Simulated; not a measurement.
# Al, LDA: a self-consistent calculation at fixed positions

Program: an electronic-structure code (development build), plane waves with its own PAW datasets. The system is an isolated atom, molecule or cluster in a periodic box.

## Input

Lengths are in Å, energies in eV and positions fractional. Keys for the starting density, mixing and convergence are left out.

```yaml
crystal:
  lattice:
    - [9.413048, 0.0, 0.0]
    - [0.0, 9.698105, 0.0]
    - [0.0, 0.0, 9.623782]
  atoms:
    - { symbol: Al, position: [0.5, 0.5, 0.5], spin: 1.0 }
kpoints:
  mp_grid: { grid: [1, 1, 1], shift: [0.0, 0.0, 0.0] }
magnetization:
  spin_polarized: true
scf:
  occupations: { method: gaussian, width: 0.0226 }
hamiltonian:
  pseudopotentials: { kind: paw }
  xc: lda
basis:
  ecutwfc: 420
```

## Result

- Free energy: -508.8663 eV per cell, -508.8663 eV per atom (its zero depends on the PAW datasets)
- Energy extrapolated to zero smearing: -508.8663 eV per cell
- Valence electrons: 3
- k-points at the start of the run: 1 (the crystal's symmetry wasn't imposed)
- Spin: collinear
- Total spin moment of the cell: about 1.0 μB

Electrons near each atom are the smooth valence density's integral over a sphere (radii in Å: Al 1.40). The spheres may overlap, only waves up to 11 Å⁻¹ are summed, and the values aren't ionic charges. The spin moments are the program's own, from other spheres that don't overlap.

| Atom | Electrons | Spin moment, μB |
|---|---|---|
| Al 1 | 1.55 | 0.99 |

Long-wave Fourier components of the smooth valence density, as its integral over the cell times exp(-iG·r), in electrons:

| h k l | d, Å | Re | Im |
|---|---|---|---|
| 0 1 0 | 9.698 | -2.47 | 0.00 |
| 0 0 1 | 9.624 | -2.48 | 0.00 |
| 1 0 0 | 9.413 | -2.50 | 0.00 |
| 0 1 1 | 6.831 | 2.22 | 0.00 |
| 0 1 -1 | 6.831 | 1.89 | 0.00 |
| 1 1 0 | 6.755 | 1.94 | 0.00 |
| 1 -1 0 | 6.755 | 2.20 | 0.00 |
| 1 0 1 | 6.729 | 2.19 | 0.00 |
| 1 0 -1 | 6.729 | 1.95 | 0.00 |
| 1 1 1 | 5.529 | -1.85 | 0.00 |
| 1 1 -1 | 5.529 | -1.39 | 0.00 |
| 1 -1 1 | 5.529 | -1.80 | 0.00 |
| 1 -1 -1 | 5.529 | -1.87 | 0.00 |
| 0 2 0 | 4.849 | 1.42 | 0.00 |

This state isn't known to be the ground state.
